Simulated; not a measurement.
# Cs2Pd4F10, r2SCAN: a self-consistent calculation at fixed positions

Program: an electronic-structure code (development build), plane waves with its own PAW datasets. The cell is strained, with displaced atoms. It was generated, and needn't be a real material.

## Input

Lengths are in Å, energies in eV and positions fractional. Keys for the starting density, mixing and convergence are left out.

```yaml
crystal:
  lattice:
    - [-3.296003, 3.942995, 5.280224]
    - [6.453694, -0.001651, -0.082322]
    - [3.294, 3.937928, -5.277722]
  atoms:
    - { symbol: Cs, position: [0.640636, 0.413228, 0.840235] }
    - { symbol: Cs, position: [0.376625, 0.604774, 0.128756] }
    - { symbol: Pd, position: [0.003536, 0.007755, 0.992236] }
    - { symbol: Pd, position: [0.483754, 0.003933, 0.514658] }
    - { symbol: Pd, position: [0.974388, 0.012099, 0.476081] }
    - { symbol: Pd, position: [0.987288, 0.484972, 0.496779] }
    - { symbol: F, position: [0.32301, 0.083546, 0.164095] }
    - { symbol: F, position: [0.700863, 0.916698, 0.858569] }
    - { symbol: F, position: [0.050961, 0.368056, 0.806036] }
    - { symbol: F, position: [0.688108, 0.862451, 0.45131] }
    - { symbol: F, position: [0.958533, 0.125261, 0.193648] }
    - { symbol: F, position: [0.323339, 0.691816, 0.535067] }
    - { symbol: F, position: [0.966003, 0.617719, 0.188697] }
    - { symbol: F, position: [0.304387, 0.121168, 0.545062] }
    - { symbol: F, position: [0.047915, 0.863703, 0.828886] }
    - { symbol: F, position: [0.686085, 0.36563, 0.444702] }
kpoints:
  mp_grid: { grid: [3, 4, 3], shift: [0.5, 0.5, 0.0] }
magnetization:
  spin_polarized: false
scf:
  occupations: { method: fermi_dirac, width: 0.0159 }
  lower_state_search: "off"
hamiltonian:
  pseudopotentials: { kind: paw }
  xc: r2scan
basis:
  ecutwfc: 500
```

## Result

- Free energy: -47409.8292 eV per cell, -2963.1143 eV per atom (its zero depends on the PAW datasets)
- Energy extrapolated to zero smearing: -47409.8278 eV per cell
- Valence electrons: 160
- k-points at the start of the run: 18
- Spin: not polarised

Electrons near each atom are the smooth valence density's integral over a sphere (radii in Å: Cs 1.40, Pd 1.40, F 0.96). The spheres may overlap, only waves up to 11 Å⁻¹ are summed, and the values aren't ionic charges.

| Atom | Electrons |
|---|---|
| Cs 1 | 6.69 |
| Cs 2 | 6.69 |
| Pd 3 | 17.40 |
| Pd 4 | 17.67 |
| Pd 5 | 17.70 |
| Pd 6 | 17.48 |
| F 7 | 6.69 |
| F 8 | 6.73 |
| F 9 | 6.76 |
| F 10 | 6.77 |
| F 11 | 6.79 |
| F 12 | 6.81 |
| F 13 | 6.71 |
| F 14 | 6.76 |
| F 15 | 6.71 |
| F 16 | 6.77 |

Long-wave Fourier components of the smooth valence density, as its integral over the cell times exp(-iG·r), in electrons:

| h k l | d, Å | Re | Im |
|---|---|---|---|
| 1 0 0 | 6.299 | 33.1 | 1.81 |
| 0 0 1 | 6.295 | -31.1 | -1.51 |
| 1 -1 -1 | 5.558 | 34.9 | 2.01 |
| 0 1 0 | 5.431 | 33.9 | -1.58 |
| 1 0 -1 | 5.237 | 14.7 | 0.21 |
| 1 -1 0 | 4.994 | 0.96 | 1.09 |
| 0 1 1 | 4.991 | -1.81 | 2.05 |
| 1 0 1 | 3.941 | 10.2 | -4.20 |
| 2 -1 -1 | 3.651 | 0.38 | -10.3 |
| 1 -1 -2 | 3.649 | 2.10 | -5.96 |
| 1 1 0 | 3.578 | -1.07 | -6.28 |
| 0 1 -1 | 3.578 | 1.89 | 2.04 |
| 1 -2 -1 | 3.226 | -25.8 | 2.80 |
| 2 -1 0 | 3.216 | 15.4 | 9.79 |

This state isn't known to be the ground state.
